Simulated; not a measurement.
# Co2P2, PBE +U: a self-consistent calculation at fixed positions

Program: an electronic-structure code (development build), plane waves with its own PAW datasets. The cell is a known structure type with other elements put in, at an estimated volume. It was generated, and needn't be a real material.

## Input

Lengths are in Å, energies in eV and positions fractional. Keys for the starting density, mixing and convergence are left out.

```yaml
crystal:
  lattice:
    - [4.90251538, 2.45125769, 2.45125769]
    - [2.45125769, 4.90251538, 2.45125769]
    - [2.45125769, 2.45125769, 4.90251538]
  atoms:
    - { symbol: Co, position: [0.0, 0.0, 0.0], spin: 4.0 }
    - { symbol: Co, position: [0.5, 0.5, 0.5], spin: -4.0 }
    - { symbol: P, position: [0.25, 0.25, 0.25] }
    - { symbol: P, position: [0.75, 0.75, 0.75] }
kpoints:
  mp_grid: { grid: [6, 6, 6], shift: [0.5, 0.5, 0.5] }
magnetization:
  spin_polarized: true
scf:
  occupations: { method: fermi_dirac, width: 0.0364 }
hamiltonian:
  pseudopotentials: { kind: paw }
  xc: pbe
  hubbard:
    projectors: all-electron-ortho-atomic
    sites: [{ species: Co, l: d, u_eff: 3.2 }]
basis:
  ecutwfc: 420
```

## Result

- Free energy: -11759.4055 eV per cell, -2939.8514 eV per atom (its zero depends on the PAW datasets)
- Energy extrapolated to zero smearing: -11759.4013 eV per cell
- Valence electrons: 44
- k-points at the start of the run: 108 (the crystal's symmetry wasn't imposed)
- Spin: collinear
- Total spin moment of the cell: about -3.2 μB

Electrons near each atom are the smooth valence density's integral over a sphere (radii in Å: Co 1.39, P 1.39). The spheres may overlap, only waves up to 11 Å⁻¹ are summed, and the values aren't ionic charges. The spin moments are the program's own, from other spheres that don't overlap.

| Atom | Electrons | Spin moment, μB |
|---|---|---|
| Co 1 | 16.55 | -1.74 |
| Co 2 | 16.55 | -1.74 |
| P 3 | 4.64 | 0.11 |
| P 4 | 4.64 | 0.11 |

Long-wave Fourier components of the smooth valence density, as its integral over the cell times exp(-iG·r), in electrons:

| h k l | d, Å | Re | Im |
|---|---|---|---|
| 0 0 1 | 2.956 | -0.03 | 0.00 |
| 0 1 0 | 2.956 | 0.03 | 0.00 |
| 0 1 1 | 2.830 | 21.3 | 0.00 |
| 1 0 1 | 2.830 | 21.3 | 0.00 |
| 1 1 0 | 2.830 | 21.3 | 0.00 |
| 2 2 2 | 2.830 | 21.3 | 0.00 |
| 1 1 2 | 2.451 | 24.1 | 0.00 |
| 1 2 1 | 2.451 | 24.1 | 0.00 |
| 2 1 1 | 2.451 | 24.3 | 0.00 |
| 2 1 2 | 2.249 | -0.07 | 0.00 |
| 2 2 1 | 2.249 | 0.07 | 0.00 |
| 2 2 3 | 1.887 | -0.17 | 0.00 |
| 2 3 2 | 1.887 | 0.17 | 0.00 |
| 0 1 -1 | 1.733 | 16.8 | 0.00 |

This state isn't known to be the ground state.
